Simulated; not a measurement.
# Te2Ag4, a composed functional: a self-consistent calculation at fixed positions

Program: an electronic-structure code (development build), plane waves with its own PAW datasets. The cell is a known structure type with other elements put in, at an estimated volume. It was generated, and needn't be a real material.

## Input

Lengths are in Å, energies in eV and positions fractional. Keys for the starting density, mixing and convergence are left out.

```yaml
crystal:
  lattice:
    - [0.0, 4.124465, 4.124465]
    - [4.124465, 0.0, 4.124465]
    - [4.124465, 4.124465, 0.0]
  atoms:
    - { symbol: Te, position: [0.0, 0.0, 0.0] }
    - { symbol: Te, position: [0.25, 0.25, 0.25] }
    - { symbol: Ag, position: [0.625, 0.625, 0.625] }
    - { symbol: Ag, position: [0.125, 0.625, 0.625] }
    - { symbol: Ag, position: [0.625, 0.625, 0.125] }
    - { symbol: Ag, position: [0.625, 0.125, 0.625] }
kpoints:
  mp_grid: { grid: [4, 4, 4], shift: [0.0, 0.0, 0.0] }
magnetization:
  spin_polarized: false
scf:
  occupations: { method: fermi_dirac }
  lower_state_search: "off"
hamiltonian:
  pseudopotentials: { kind: paw }
  xc: { exchange: { b88: 0.5, rpw86: 0.5 }, correlation: lda }
basis:
  ecutwfc: 420
```

## Result

- Free energy: -44854.2954 eV per cell, -7475.7159 eV per atom (its zero depends on the PAW datasets)
- Energy extrapolated to zero smearing: -44854.2560 eV per cell
- Valence electrons: 108
- k-points at the start of the run: 8
- Spin: not polarised

Electrons near each atom are the smooth valence density's integral over a sphere (radii in Å: Te 1.40, Ag 1.40). The spheres may overlap, only waves up to 11 Å⁻¹ are summed, and the values aren't ionic charges.

| Atom | Electrons |
|---|---|
| Te 1 | 13.95 |
| Te 2 | 13.95 |
| Ag 3 | 17.99 |
| Ag 4 | 17.99 |
| Ag 5 | 17.99 |
| Ag 6 | 17.99 |

Long-wave Fourier components of the smooth valence density, as the integral over the cell of the density times exp(-iG·r), in electrons:

| h k l | d, Å | Re | Im |
|---|---|---|---|
| 0 0 1 | 4.763 | -9.98 | 9.98 |
| 0 1 0 | 4.763 | -9.98 | 9.98 |
| 1 0 0 | 4.763 | -9.98 | 9.98 |
| 1 1 1 | 4.763 | -9.98 | -9.98 |
| 0 1 -1 | 2.916 | 18.3 | 0.00 |
| 1 0 -1 | 2.916 | 18.3 | 0.00 |
| 1 1 2 | 2.916 | 18.3 | 0.00 |
| 1 2 1 | 2.916 | 18.3 | 0.00 |
| 1 -1 0 | 2.916 | 18.3 | 0.00 |
| 2 1 1 | 2.916 | 18.3 | 0.00 |
| 0 1 2 | 2.487 | 23.1 | 23.1 |
| 0 2 1 | 2.487 | 23.1 | 23.1 |
| 1 0 2 | 2.487 | 23.1 | 23.1 |
| 1 1 -1 | 2.487 | 23.1 | -23.1 |

This state isn't known to be the ground state.
